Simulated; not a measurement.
# NTm3InPbOSr3, a composed functional: a self-consistent calculation at fixed positions

Program: an electronic-structure code (development build), plane waves with its own PAW datasets. The cell is a stack of two films. It was generated, and needn't be a real material.

## Input

Lengths are in Å, energies in eV and positions fractional. Keys for the starting density, mixing and convergence are left out.

```yaml
crystal:
  lattice:
    - [4.848192, 0.038032, -0.024686]
    - [-0.038032, -4.899248, 0.012872]
    - [-0.054949, -0.028652, 10.801932]
  atoms:
    - { symbol: "N", position: [0.503737, 0.368686, 0.084898] }
    - { symbol: Tm, position: [0.539048, 0.904036, 0.100637] }
    - { symbol: Tm, position: [0.534317, 0.428581, 0.304359] }
    - { symbol: Tm, position: [0.00329, 0.387354, 0.100354] }
    - { symbol: In, position: [0.998699, 0.883654, 0.299882] }
    - { symbol: Pb, position: [0.302738, 0.65809, 0.817336] }
    - { symbol: O, position: [0.843807, 0.164014, 0.574252] }
    - { symbol: Sr, position: [0.843621, 0.644447, 0.549977] }
    - { symbol: Sr, position: [0.350172, 0.12984, 0.550883] }
    - { symbol: Sr, position: [0.866436, 0.159654, 0.816291] }
kpoints:
  mp_grid: { grid: [4, 4, 2], shift: [0.0, 0.0, 0.0] }
magnetization:
  spin_polarized: false
scf:
  occupations: { method: fermi_dirac }
  lower_state_search: "off"
hamiltonian:
  pseudopotentials: { kind: paw }
  xc: { exchange: rpw86, correlation: pbe }
basis:
  ecutwfc: 420
```

## Result

- Free energy: -68287.4131 eV per cell, -6828.7413 eV per atom (its zero depends on the PAW datasets)
- Energy extrapolated to zero smearing: -68286.8257 eV per cell
- Valence electrons: 137
- k-points at the start of the run: 20
- Spin: not polarised

Electrons near each atom are the smooth valence density's integral over a sphere (radii in Å: N 1.02, Tm 1.40, In 1.40, Pb 1.40, O 0.95, Sr 1.40). The spheres may overlap, only waves up to 11 Å⁻¹ are summed, and the values aren't ionic charges.

| Atom | Electrons |
|---|---|
| N 1 | 4.75 |
| Tm 2 | 20.95 |
| Tm 3 | 20.99 |
| Tm 4 | 20.95 |
| In 5 | 11.62 |
| Pb 6 | 12.12 |
| O 7 | 5.65 |
| Sr 8 | 8.19 |
| Sr 9 | 8.17 |
| Sr 10 | 8.08 |

Long-wave Fourier components of the smooth valence density, as its integral over the cell times exp(-iG·r), in electrons:

| h k l | d, Å | Re | Im |
|---|---|---|---|
| 0 0 1 | 10.801 | 15.1 | -32.3 |
| 0 0 2 | 5.401 | -7.22 | -22.4 |
| 0 1 0 | 4.899 | -10.3 | -7.46 |
| 1 0 0 | 4.848 | -8.42 | 8.31 |
| 0 1 1 | 4.470 | -6.71 | 10.9 |
| 0 1 -1 | 4.453 | 2.68 | -7.55 |
| 1 0 -1 | 4.439 | -11.1 | -16.1 |
| 1 0 1 | 4.406 | 6.43 | 7.87 |
| 0 1 2 | 3.638 | 0.66 | -13.4 |
| 1 0 -2 | 3.626 | -2.86 | 7.71 |
| 0 1 -2 | 3.619 | 17.0 | 3.65 |
| 0 0 3 | 3.600 | -10.5 | -13.0 |
| 1 0 2 | 3.590 | 13.3 | -0.43 |
| 1 -1 0 | 3.473 | -7.76 | 11.0 |

This state isn't known to be the ground state.
